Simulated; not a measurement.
# N4Be4Ca2MgPt3, r2SCAN: a self-consistent calculation at fixed positions

Program: an electronic-structure code (development build), plane waves with its own PAW datasets. The cell is a stack of two films. It was generated, and needn't be a real material.

## Input

Lengths are in Å, energies in eV and positions fractional. Keys for the starting density, mixing and convergence are left out.

```yaml
crystal:
  lattice:
    - [5.307986, 0.00424, -0.002182]
    - [-2.419501, 4.72327, -0.001483]
    - [-0.002983, -0.003811, 7.262804]
  atoms:
    - { symbol: "N", position: [0.786777, 0.940092, 0.49621] }
    - { symbol: "N", position: [0.179797, 0.478412, 0.392793] }
    - { symbol: "N", position: [0.850853, 0.522382, 0.102569] }
    - { symbol: "N", position: [0.539958, 0.041951, 0.180596] }
    - { symbol: Be, position: [0.132478, 0.631986, 0.184994] }
    - { symbol: Be, position: [0.529752, 0.248621, 0.082337] }
    - { symbol: Be, position: [0.481807, 0.821881, 0.351452] }
    - { symbol: Be, position: [0.165562, 0.212951, 0.491722] }
    - { symbol: Ca, position: [0.005187, 0.098736, 0.161256] }
    - { symbol: Ca, position: [0.700058, 0.419502, 0.438931] }
    - { symbol: Mg, position: [0.35563, 0.863746, 0.809691] }
    - { symbol: Pt, position: [0.87441, 0.424393, 0.807425] }
    - { symbol: Pt, position: [0.817868, 0.88331, 0.84484] }
    - { symbol: Pt, position: [0.340869, 0.389127, 0.817379] }
kpoints:
  mp_grid: { grid: [4, 4, 3], shift: [0.5, 0.5, 0.0] }
magnetization:
  spin_polarized: false
scf:
  occupations: { method: fermi_dirac }
  lower_state_search: "off"
hamiltonian:
  pseudopotentials: { kind: paw }
  xc: r2scan
basis:
  ecutwfc: 500
```

## Result

- Free energy: -45095.7199 eV per cell, -3221.1229 eV per atom (its zero depends on the PAW datasets)
- Energy extrapolated to zero smearing: -45095.6505 eV per cell
- Valence electrons: 112
- k-points at the start of the run: 24
- Spin: not polarised

Electrons near each atom are the smooth valence density's integral over a sphere (radii in Å: N 1.02, Be 1.31, Ca 1.40, Mg 1.40, Pt 1.40). The spheres may overlap, only waves up to 11 Å⁻¹ are summed, and the values aren't ionic charges.

| Atom | Electrons |
|---|---|
| N 1 | 4.69 |
| N 2 | 4.99 |
| N 3 | 4.99 |
| N 4 | 5.13 |
| Be 5 | 3.36 |
| Be 6 | 4.25 |
| Be 7 | 3.08 |
| Be 8 | 2.80 |
| Ca 9 | 8.79 |
| Ca 10 | 8.59 |
| Mg 11 | 9.27 |
| Pt 12 | 17.17 |
| Pt 13 | 17.08 |
| Pt 14 | 17.16 |

Long-wave Fourier components of the smooth valence density, as its integral over the cell times exp(-iG·r), in electrons:

| h k l | d, Å | Re | Im |
|---|---|---|---|
| 0 0 1 | 7.263 | 18.4 | 27.9 |
| 1 0 0 | 4.726 | 8.79 | 15.0 |
| 0 1 0 | 4.725 | -8.62 | -7.96 |
| 1 -1 0 | 4.527 | 3.55 | 6.16 |
| 1 0 -1 | 3.963 | 5.18 | 0.92 |
| 0 1 -1 | 3.963 | 9.12 | 9.64 |
| 1 0 1 | 3.959 | 4.08 | -1.39 |
| 0 1 1 | 3.959 | 0.62 | -7.17 |
| 1 -1 -1 | 3.842 | 5.63 | -4.74 |
| 1 -1 1 | 3.842 | 0.61 | 5.42 |
| 0 0 2 | 3.631 | -22.6 | 30.3 |
| 1 0 -2 | 2.881 | 0.85 | 9.78 |
| 0 1 -2 | 2.881 | 3.64 | 12.9 |
| 0 1 2 | 2.878 | -2.95 | -9.18 |

This state isn't known to be the ground state.
